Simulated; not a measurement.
# N2Ti2I2S, PBE +U: a self-consistent calculation at fixed positions

Program: an electronic-structure code (development build), plane waves with its own PAW datasets. The cell is a crystal's, with a point defect. It was generated, and needn't be a real material.

## Input

Lengths are in Å, energies in eV and positions fractional. Keys for the starting density, mixing and convergence are left out.

```yaml
crystal:
  lattice:
    - [4.150472, -0.006238, -0.00394]
    - [-0.005564, 3.686158, 0.010367]
    - [-0.008953, 0.026412, 9.391585]
  atoms:
    - { symbol: "N", position: [0.006026, 0.988478, 0.005811] }
    - { symbol: "N", position: [0.460868, 0.507353, 0.021776] }
    - { symbol: Ti, position: [0.973191, 0.512846, 0.099542] }
    - { symbol: Ti, position: [0.506874, 0.955337, 0.917521] }
    - { symbol: I, position: [0.959688, 0.941159, 0.326899] }
    - { symbol: I, position: [0.571585, 0.465772, 0.685003] }
    - { symbol: S, position: [0.012432, 0.886359, 0.625077] }
kpoints:
  mp_grid: { grid: [4, 5, 2], shift: [0.5, 0.0, 0.5] }
magnetization:
  spin_polarized: true
  magnetic_field: -10.94
scf:
  occupations: { method: methfessel_paxton, width: 0.0144 }
hamiltonian:
  pseudopotentials: { kind: paw }
  xc: pbe
  hubbard:
    projectors: all-electron-ortho-atomic
    sites: [{ species: Ti, l: d, u_eff: 6.49 }]
basis:
  ecutwfc: 420
```

## Result

- Free energy: -21686.6238 eV per cell, -3098.0891 eV per atom (its zero depends on the PAW datasets)
- Energy extrapolated to zero smearing: -21686.6238 eV per cell
- Valence electrons: 74
- k-points at the start of the run: 20
- Spin: collinear
- Total spin moment of the cell: about -0.9 μB

Electrons near each atom are the smooth valence density's integral over a sphere (radii in Å: N 1.02, Ti 1.40, I 1.40, S 1.32). The spheres may overlap, only waves up to 11 Å⁻¹ are summed, and the values aren't ionic charges. The spin moments are the program's own, from other spheres that don't overlap.

| Atom | Electrons | Spin moment, μB |
|---|---|---|
| N 1 | 4.87 | 0.38 |
| N 2 | 4.89 | 0.32 |
| Ti 3 | 11.08 | -0.55 |
| Ti 4 | 11.01 | -0.62 |
| I 5 | 15.18 | 0.04 |
| I 6 | 15.15 | 0.00 |
| S 7 | 5.23 | -0.08 |

Long-wave Fourier components of the smooth valence density, as its integral over the cell times exp(-iG·r), in electrons:

| h k l | d, Å | Re | Im |
|---|---|---|---|
| 0 0 1 | 9.392 | 10.8 | 2.46 |
| 0 0 2 | 4.696 | -0.40 | -5.20 |
| 1 0 0 | 4.151 | 4.77 | 8.99 |
| 1 0 -1 | 3.799 | -2.68 | 23.3 |
| 1 0 1 | 3.794 | -5.46 | -29.1 |
| 0 1 0 | 3.686 | 1.89 | 7.50 |
| 0 1 1 | 3.438 | 1.71 | -8.44 |
| 0 1 -1 | 3.425 | -5.65 | 9.41 |
| 0 0 3 | 3.131 | 27.2 | -1.84 |
| 1 0 -2 | 3.113 | -2.20 | -4.79 |
| 1 0 2 | 3.107 | 0.90 | -5.19 |
| 0 1 2 | 2.907 | -1.33 | 26.7 |
| 0 1 -2 | 2.892 | 6.43 | -24.6 |
| 1 -1 0 | 2.760 | 11.6 | -7.35 |

This state isn't known to be the ground state.
